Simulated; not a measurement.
# Li2Ta2Ge2O10, a composed functional: a self-consistent calculation at fixed positions

Program: an electronic-structure code (development build), plane waves with its own PAW datasets. The cell is a slab in vacuum. It was generated, and needn't be a real material.

## Input

Lengths are in Å, energies in eV and positions fractional. Keys for the starting density, mixing and convergence are left out.

```yaml
crystal:
  lattice:
    - [5.856723, 0.0, 0.0]
    - [-0.457832, -5.759114, 0.0]
    - [0.0, 0.0, 23.00449621]
  atoms:
    - { symbol: Li, position: [0.858223, 0.53166, 0.48425717] }
    - { symbol: Li, position: [0.727356, 0.153635, 0.62748195] }
    - { symbol: Ta, position: [0.076557, 0.099594, 0.41474972] }
    - { symbol: Ta, position: [0.319383, 0.361675, 0.55769795] }
    - { symbol: Ge, position: [0.065293, 0.83868, 0.63050701] }
    - { symbol: Ge, position: [0.553306, 0.863346, 0.48687081] }
    - { symbol: O, position: [0.152158, 0.275594, 0.48560669] }
    - { symbol: O, position: [0.488628, 0.419985, 0.62746568] }
    - { symbol: O, position: [0.847745, 0.864284, 0.45748907] }
    - { symbol: O, position: [0.555767, 0.590088, 0.51754377] }
    - { symbol: O, position: [0.310168, 0.31754, 0.36949299] }
    - { symbol: O, position: [0.074635, 0.129732, 0.60979787] }
    - { symbol: O, position: [0.840902, 0.306819, 0.40059026] }
    - { symbol: O, position: [0.102881, 0.615707, 0.57470083] }
    - { symbol: O, position: [0.362796, 0.896238, 0.43351559] }
    - { symbol: O, position: [0.528993, 0.062784, 0.54212186] }
kpoints:
  mp_grid: { grid: [3, 3, 1], shift: [0.5, 0.0, 0.0] }
magnetization:
  spin_polarized: false
scf:
  occupations: { method: cold, width: 0.0703 }
  lower_state_search: "off"
hamiltonian:
  pseudopotentials: { kind: paw }
  xc: { exchange: r2scan, correlation: pbe }
efield:
  axis: 3
  dipole_correction: true
  amplitude: -0.025
basis:
  ecutwfc: 500
```

## Result

- Free energy: -34586.4438 eV per cell, -2161.6527 eV per atom (its zero depends on the PAW datasets)
- Energy extrapolated to zero smearing: -34586.4448 eV per cell
- Valence electrons: 120
- k-points at the start of the run: 5
- Spin: not polarised

Electrons near each atom are the smooth valence density's integral over a sphere (radii in Å: Li 1.40, Ta 1.40, Ge 1.40, O 0.95). The spheres may overlap, only waves up to 11 Å⁻¹ are summed, and the values aren't ionic charges.

| Atom | Electrons |
|---|---|
| Li 1 | 2.90 |
| Li 2 | 2.60 |
| Ta 3 | 11.33 |
| Ta 4 | 11.39 |
| Ge 5 | 13.44 |
| Ge 6 | 15.08 |
| O 7 | 5.80 |
| O 8 | 5.65 |
| O 9 | 5.75 |
| O 10 | 5.85 |
| O 11 | 5.37 |
| O 12 | 5.75 |
| O 13 | 5.54 |
| O 14 | 5.71 |
| O 15 | 5.80 |
| O 16 | 5.78 |

Long-wave Fourier components of the smooth valence density, as its integral over the cell times exp(-iG·r), in electrons:

| h k l | d, Å | Re | Im |
|---|---|---|---|
| 0 0 1 | 23.005 | -103 | 9.40 |
| 0 0 2 | 11.502 | 61.6 | -11.7 |
| 0 0 3 | 7.668 | -16.5 | 5.10 |
| 1 0 0 | 5.838 | 2.21 | -18.8 |
| 0 1 0 | 5.759 | 12.7 | -6.32 |
| 0 0 4 | 5.751 | -12.3 | 5.90 |
| 1 0 1 | 5.659 | 5.86 | 16.5 |
| 1 0 -1 | 5.659 | -2.76 | 12.5 |
| 0 1 1 | 5.587 | -18.5 | 0.70 |
| 0 1 -1 | 5.587 | -3.87 | 7.23 |
| 1 0 2 | 5.206 | -18.4 | -4.70 |
| 1 0 -2 | 5.206 | -3.00 | -3.43 |
| 0 1 2 | 5.150 | 16.0 | 10.1 |
| 0 1 -2 | 5.150 | -1.60 | -5.92 |

This state isn't known to be the ground state.
